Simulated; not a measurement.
# Mo2P2O10, a composed functional: a self-consistent calculation at fixed positions

Program: an electronic-structure code (development build), plane waves with its own PAW datasets. The cell is disordered. It was generated, and needn't be a real material.

## Input

Lengths are in Å, energies in eV and positions fractional. Keys for the starting density, mixing and convergence are left out.

```yaml
crystal:
  lattice:
    - [5.346988, 0.269432, 0.21654]
    - [-0.307453, 6.721487, -0.531017]
    - [-0.257015, -0.474196, 5.333789]
  atoms:
    - { symbol: Mo, position: [0.782159, 0.764014, 0.795762] }
    - { symbol: Mo, position: [0.294518, 0.037394, 0.967024] }
    - { symbol: P, position: [0.333677, 0.318114, 0.533309] }
    - { symbol: P, position: [0.029986, 0.427253, 0.997425] }
    - { symbol: O, position: [0.100676, 0.953877, 0.49384] }
    - { symbol: O, position: [0.837029, 0.39011, 0.589146] }
    - { symbol: O, position: [0.635195, 0.343659, 0.224048] }
    - { symbol: O, position: [0.478678, 0.468974, 0.93669] }
    - { symbol: O, position: [0.18792, 0.645243, 0.519636] }
    - { symbol: O, position: [0.96527, 0.210502, 0.292438] }
    - { symbol: O, position: [0.526692, 0.652523, 0.353108] }
    - { symbol: O, position: [0.698496, 0.994441, 0.258869] }
    - { symbol: O, position: [0.874979, 0.139161, 0.734525] }
    - { symbol: O, position: [0.924893, 0.721741, 0.270613] }
kpoints:
  mp_grid: { grid: [4, 3, 4], shift: [0.0, 0.5, 0.0] }
magnetization:
  spin_polarized: false
scf:
  occupations: { method: fermi_dirac, width: 0.1137 }
  lower_state_search: "off"
hamiltonian:
  pseudopotentials: { kind: paw }
  xc: { exchange: b88, correlation: lda }
basis:
  ecutwfc: 420
```

## Result

- Free energy: -17305.3777 eV per cell, -1236.0984 eV per atom (its zero depends on the PAW datasets)
- Energy extrapolated to zero smearing: -17305.0422 eV per cell
- Valence electrons: 98
- k-points at the start of the run: 26
- Spin: not polarised

Electrons near each atom are the smooth valence density's integral over a sphere (radii in Å: Mo 1.40, P 1.39, O 0.95). The spheres may overlap, only waves up to 11 Å⁻¹ are summed, and the values aren't ionic charges.

| Atom | Electrons |
|---|---|
| Mo 1 | 11.83 |
| Mo 2 | 11.90 |
| P 3 | 3.70 |
| P 4 | 3.81 |
| O 5 | 5.25 |
| O 6 | 5.31 |
| O 7 | 5.25 |
| O 8 | 5.32 |
| O 9 | 5.28 |
| O 10 | 5.31 |
| O 11 | 5.21 |
| O 12 | 5.25 |
| O 13 | 5.31 |
| O 14 | 5.26 |

Long-wave Fourier components of the smooth valence density, as its integral over the cell times exp(-iG·r), in electrons:

| h k l | d, Å | Re | Im |
|---|---|---|---|
| 0 1 0 | 6.658 | 3.01 | 1.23 |
| 1 0 0 | 5.358 | 7.91 | 9.94 |
| 0 0 1 | 5.288 | -1.62 | -1.15 |
| 0 1 -1 | 4.518 | 9.37 | -5.00 |
| 1 -1 0 | 4.175 | 10.3 | -5.27 |
| 1 1 0 | 4.173 | 4.18 | -5.04 |
| 0 1 1 | 3.845 | 2.41 | -3.29 |
| 1 0 -1 | 3.786 | -11.3 | -6.07 |
| 1 0 1 | 3.741 | -9.69 | 1.32 |
| 1 1 -1 | 3.471 | -13.3 | 3.12 |
| 1 -1 1 | 3.437 | 7.51 | -2.52 |
| 0 2 0 | 3.329 | -0.75 | -3.17 |
| 1 -1 -1 | 3.137 | 4.66 | -12.0 |
| 1 1 1 | 3.110 | -8.69 | -7.34 |

This state isn't known to be the ground state.
